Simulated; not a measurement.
# Rh9Ta3, a composed functional: a self-consistent calculation at fixed positions

Program: an electronic-structure code (development build), plane waves with its own PAW datasets. The cell is a slab in vacuum. It was generated, and needn't be a real material.

## Input

Lengths are in Å, energies in eV and positions fractional. Keys for the starting density, mixing and convergence are left out.

```yaml
crystal:
  lattice:
    - [3.795859, 0.0, 0.0]
    - [0.092473, 3.773655, 0.0]
    - [0.0, 0.0, 22.793448]
  atoms:
    - { symbol: Rh, position: [0.98355, 0.476969, 0.038238] }
    - { symbol: Rh, position: [0.040784, 0.478698, 0.208235] }
    - { symbol: Rh, position: [0.952902, 0.527184, 0.383054] }
    - { symbol: Rh, position: [0.459233, 0.958286, 0.043732] }
    - { symbol: Rh, position: [0.495535, 0.067772, 0.211427] }
    - { symbol: Rh, position: [0.51094, 0.025982, 0.390513] }
    - { symbol: Rh, position: [0.538846, 0.497265, 0.130476] }
    - { symbol: Rh, position: [0.553273, 0.474049, 0.281855] }
    - { symbol: Rh, position: [0.520515, 0.448271, 0.46457] }
    - { symbol: Ta, position: [0.074988, 0.984793, 0.131538] }
    - { symbol: Ta, position: [0.030169, 0.011401, 0.300897] }
    - { symbol: Ta, position: [0.026515, 0.020474, 0.459025] }
kpoints:
  mp_grid: { grid: [5, 5, 1], shift: [0.0, 0.0, 0.0] }
magnetization:
  spin_polarized: false
scf:
  occupations: { method: fermi_dirac, width: 0.0165 }
  lower_state_search: "off"
hamiltonian:
  pseudopotentials: { kind: paw }
  xc:
    exchange: { pbe: { weight: 1.0, kappa: 0.472, mu: 0.2703 } }
    correlation: { pbe: { weight: 1.0, beta: 0.0363 } }
basis:
  ecutwfc: 420
```

## Result

- Free energy: -87954.7106 eV per cell, -7329.5592 eV per atom (its zero depends on the PAW datasets)
- Energy extrapolated to zero smearing: -87954.7054 eV per cell
- Valence electrons: 192
- k-points at the start of the run: 13
- Spin: not polarised

Electrons near each atom are the smooth valence density's integral over a sphere (radii in Å: Rh 1.40, Ta 1.40). The spheres may overlap, only waves up to 11 Å⁻¹ are summed, and the values aren't ionic charges.

| Atom | Electrons |
|---|---|
| Rh 1 | 16.19 |
| Rh 2 | 17.02 |
| Rh 3 | 16.81 |
| Rh 4 | 16.33 |
| Rh 5 | 17.17 |
| Rh 6 | 16.96 |
| Rh 7 | 16.76 |
| Rh 8 | 16.90 |
| Rh 9 | 16.72 |
| Ta 10 | 11.63 |
| Ta 11 | 11.37 |
| Ta 12 | 11.57 |

Long-wave Fourier components of the smooth valence density, as its integral over the cell times exp(-iG·r), in electrons:

| h k l | d, Å | Re | Im |
|---|---|---|---|
| 0 0 1 | 22.793 | -0.54 | -121 |
| 0 0 2 | 11.397 | 3.04 | -1.36 |
| 0 0 3 | 7.598 | -5.87 | -40.7 |
| 0 0 4 | 5.698 | 5.61 | 11.9 |
| 0 0 5 | 4.559 | 16.1 | -33.1 |
| 0 0 6 | 3.799 | -5.81 | -12.3 |
| 1 0 0 | 3.795 | -13.7 | 1.19 |
| 0 1 0 | 3.774 | -13.7 | -12.6 |
| 1 0 1 | 3.743 | 3.26 | 1.68 |
| 1 0 -1 | 3.743 | 1.16 | -16.0 |
| 0 1 1 | 3.723 | -9.87 | 14.7 |
| 0 1 -1 | 3.723 | 8.74 | -3.46 |
| 1 0 2 | 3.600 | -7.99 | 3.41 |
| 1 0 -2 | 3.600 | 9.02 | -3.68 |

This state isn't known to be the ground state.
